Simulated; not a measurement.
# CaTiO3, ωPBEh: a self-consistent calculation at fixed positions

Program: an electronic-structure code (development build), plane waves with its own PAW datasets. The cell is strained, with displaced atoms. It was generated, and needn't be a real material.

## Input

Lengths are in Å, energies in eV and positions fractional. Keys for the starting density, mixing and convergence are left out.

```yaml
crystal:
  lattice:
    - [2.583155, 2.677587, -0.019474]
    - [2.618418, -2.71243, -0.019291]
    - [0.027615, 0.000129, -3.769008]
  atoms:
    - { symbol: Ca, position: [0.480179, 0.475138, 0.000995] }
    - { symbol: Ti, position: [0.005894, 0.967927, 0.537604], spin: 1.0 }
    - { symbol: O, position: [0.996631, 0.000239, 0.064706] }
    - { symbol: O, position: [0.465022, 0.000523, 0.487109] }
    - { symbol: O, position: [0.961187, 0.473108, 0.514214] }
kpoints:
  mp_grid: { grid: [3, 3, 3], shift: [0, 0, 0] }
magnetization:
  spin_polarized: true
scf:
  occupations: { method: fermi_dirac }
hamiltonian:
  pseudopotentials: { kind: paw }
  xc: wpbeh
basis:
  ecutwfc: 420
```

## Result

The hybrid ran on the mesh above. Its free energy and density were then corrected to a 5×5×5 mesh, by adding the change that a PBE run showed between the two meshes.

- Free energy: -6028.5253 eV per cell, -1205.7051 eV per atom (its zero depends on the PAW datasets)
- Valence electrons: 40
- k-points at the start of the run: 14
- Spin: collinear, with every site's spin moment under 0.01 μB

Electrons near each atom are the smooth valence density's integral over a sphere (radii in Å: Ca 1.40, Ti 1.40, O 0.95). The spheres may overlap, only waves up to 11 Å⁻¹ are summed, and the values aren't ionic charges.

| Atom | Electrons |
|---|---|
| Ca 1 | 8.41 |
| Ti 2 | 13.02 |
| O 3 | 5.86 |
| O 4 | 5.89 |
| O 5 | 5.85 |

Long-wave Fourier components of the smooth valence density, as its integral over the cell times exp(-iG·r), in electrons:

| h k l | d, Å | Re | Im |
|---|---|---|---|
| 0 0 1 | 3.769 | -6.98 | -0.08 |
| 0 1 0 | 3.768 | 6.81 | -0.26 |
| 1 0 0 | 3.718 | 6.84 | -0.91 |
| 1 -1 0 | 2.695 | 7.31 | -2.91 |
| 0 1 1 | 2.679 | -7.61 | -2.22 |
| 1 0 1 | 2.661 | -7.45 | 0.19 |
| 0 1 -1 | 2.651 | -7.05 | -0.48 |
| 1 0 -1 | 2.633 | -7.23 | -0.95 |
| 1 1 0 | 2.600 | 7.29 | -0.07 |
| 1 -1 1 | 2.192 | 9.33 | 1.98 |
| 1 -1 -1 | 2.192 | 8.73 | 2.45 |
| 1 1 1 | 2.155 | 8.24 | 2.25 |
| 1 1 -1 | 2.126 | 8.26 | 2.56 |
| 0 0 2 | 1.884 | 14.7 | -4.17 |

This state isn't known to be the ground state. A hybrid can settle in a wrong state on a partly filled d or f shell, so these values are doubtful.
